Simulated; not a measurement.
# W2Cu2O8, r2SCAN with spin-orbit coupling: a self-consistent calculation at fixed positions

Program: an electronic-structure code (development build), plane waves with its own PAW datasets. The cell is strained, with displaced atoms. It was generated, and needn't be a real material.

## Input

Lengths are in Å, energies in eV and positions fractional. Keys for the starting density, mixing and convergence are left out.

```yaml
crystal:
  lattice:
    - [4.761693, -0.004428, -0.01676]
    - [0.722548, 5.893966, -0.015139]
    - [-0.223506, -0.127924, 4.92653]
  atoms:
    - { symbol: W, position: [0.992551, 0.170881, 0.251057] }
    - { symbol: W, position: [0.978998, 0.814604, 0.755183] }
    - { symbol: Cu, position: [0.509616, 0.680191, 0.232531] }
    - { symbol: Cu, position: [0.489645, 0.341437, 0.751421] }
    - { symbol: O, position: [0.276519, 0.359296, 0.432143] }
    - { symbol: O, position: [0.761682, 0.632164, 0.592519] }
    - { symbol: O, position: [0.225667, 0.861994, 0.423136] }
    - { symbol: O, position: [0.779289, 0.089652, 0.559713] }
    - { symbol: O, position: [0.7132, 0.400909, 0.110088] }
    - { symbol: O, position: [0.252709, 0.599698, 0.902674] }
    - { symbol: O, position: [0.774561, 0.912352, 0.048017] }
    - { symbol: O, position: [0.216135, 0.063233, 0.933011] }
kpoints:
  mp_grid: { grid: [4, 3, 4], shift: [0.5, 0.5, 0.0] }
magnetization:
  noncollinear: true
  spin_orbit: true
scf:
  occupations: { method: methfessel_paxton, width: 0.0102 }
hamiltonian:
  pseudopotentials: { kind: paw_fr }
  xc: r2scan
basis:
  ecutwfc: 500
```

## Result

- Free energy: -38551.8259 eV per cell, -3212.6522 eV per atom (its zero depends on the PAW datasets)
- Energy extrapolated to zero smearing: -38551.8259 eV per cell
- Valence electrons: 114
- k-points at the start of the run: 24
- Spin: spinor wavefunctions, with every site's spin moment under 0.01 μB

Electrons near each atom are the smooth valence density's integral over a sphere (radii in Å: W 1.40, Cu 1.40, O 0.95). The spheres may overlap, only waves up to 11 Å⁻¹ are summed, and the values aren't ionic charges.

| Atom | Electrons |
|---|---|
| W 1 | 12.62 |
| W 2 | 13.66 |
| Cu 3 | 18.82 |
| Cu 4 | 18.83 |
| O 5 | 5.64 |
| O 6 | 5.81 |
| O 7 | 5.71 |
| O 8 | 5.76 |
| O 9 | 5.73 |
| O 10 | 5.77 |
| O 11 | 5.81 |
| O 12 | 5.70 |

Long-wave Fourier components of the smooth valence density, as its integral over the cell times exp(-iG·r), in electrons:

| h k l | d, Å | Re | Im |
|---|---|---|---|
| 0 1 0 | 5.892 | -5.10 | 3.49 |
| 0 0 1 | 4.925 | 1.65 | 0.56 |
| 1 0 0 | 4.722 | -11.2 | 1.54 |
| 1 1 0 | 3.920 | 25.1 | 2.25 |
| 0 1 -1 | 3.833 | -8.66 | 4.43 |
| 0 1 1 | 3.728 | 8.86 | -0.06 |
| 1 0 -1 | 3.488 | -3.62 | -1.10 |
| 1 -1 0 | 3.487 | 28.0 | 0.38 |
| 1 0 1 | 3.334 | -0.15 | 1.41 |
| 1 1 -1 | 3.155 | 42.8 | -0.33 |
| 1 1 1 | 2.987 | -36.4 | -4.07 |
| 0 2 0 | 2.946 | -15.8 | 2.34 |
| 1 -1 -1 | 2.869 | -32.3 | -2.29 |
| 1 -1 1 | 2.824 | 33.3 | 3.48 |

A later search on this cell and these settings reached a state 52 meV per atom lower, so the state above isn't the ground state.
